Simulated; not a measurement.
# Cu2F4, r2SCAN: a self-consistent calculation at fixed positions

Program: an electronic-structure code (development build), plane waves with its own PAW datasets. The cell matches entry 1533167 of the Crystallography Open Database, at 1.026 times its volume per atom.

## Input

Lengths are in Å, energies in eV and positions fractional. Keys for the starting density, mixing and convergence are left out.

```yaml
crystal:
  lattice:
    - [3.33760089, 0.0, 0.0]
    - [0.0, 4.60849153, 0.0]
    - [-2.79439601, 0.0, 4.63050012]
  atoms:
    - { symbol: Cu, position: [0.0, 0.0, 0.0] }
    - { symbol: Cu, position: [0.0, 0.5, 0.5] }
    - { symbol: F, position: [0.2558, 0.2968, 0.2951] }
    - { symbol: F, position: [0.7442, 0.7968, 0.2049] }
    - { symbol: F, position: [0.7442, 0.7032, 0.7049] }
    - { symbol: F, position: [0.2558, 0.2032, 0.7951] }
kpoints:
  mp_grid: { grid: [6, 4, 4], shift: [0.0, 0.0, 0.0] }
magnetization:
  spin_polarized: true
scf:
  occupations: { method: tetrahedron }
hamiltonian:
  pseudopotentials: { kind: paw }
  xc: r2scan
basis:
  ecutwfc: 500
```

## Result

- Free energy: -16500.8378 eV per cell, -2750.1396 eV per atom (its zero depends on the PAW datasets)
- Valence electrons: 66
- k-points at the start of the run: 52 (the crystal's symmetry wasn't imposed)
- Spin: collinear
- Total spin moment of the cell: about 0.0 μB

Electrons near each atom are the smooth valence density's integral over a sphere (radii in Å: Cu 1.40, F 0.96). The spheres may overlap, only waves up to 11 Å⁻¹ are summed, and the values aren't ionic charges. The spin moments are the program's own, from other spheres that don't overlap.

| Atom | Electrons | Spin moment, μB |
|---|---|---|
| Cu 1 | 18.67 | -0.75 |
| Cu 2 | 18.67 | 0.75 |
| F 3 | 6.74 | 0.00 |
| F 4 | 6.74 | 0.00 |
| F 5 | 6.74 | 0.00 |
| F 6 | 6.74 | 0.00 |

Long-wave Fourier components of the smooth valence density, as its integral over the cell times exp(-iG·r), in electrons:

| h k l | d, Å | Re | Im |
|---|---|---|---|
| 0 1 1 | 3.266 | 31.5 | 0.00 |
| 0 1 -1 | 3.266 | 31.5 | 0.00 |
| 1 0 0 | 2.858 | 27.3 | 0.00 |
| 1 1 -1 | 2.691 | 21.6 | 0.00 |
| 1 -1 -1 | 2.691 | 21.6 | 0.00 |
| 1 0 -2 | 2.558 | 16.7 | 0.00 |
| 1 1 0 | 2.429 | -18.2 | 0.00 |
| 1 -1 0 | 2.429 | 18.2 | 0.00 |
| 0 0 2 | 2.315 | 9.75 | 0.00 |
| 0 2 0 | 2.304 | 9.95 | 0.00 |
| 1 1 -2 | 2.237 | 14.8 | 0.00 |
| 1 -1 -2 | 2.237 | -14.8 | 0.00 |
| 0 1 2 | 2.069 | 8.60 | 0.00 |
| 0 1 -2 | 2.069 | -8.60 | 0.00 |

This state isn't known to be the ground state.
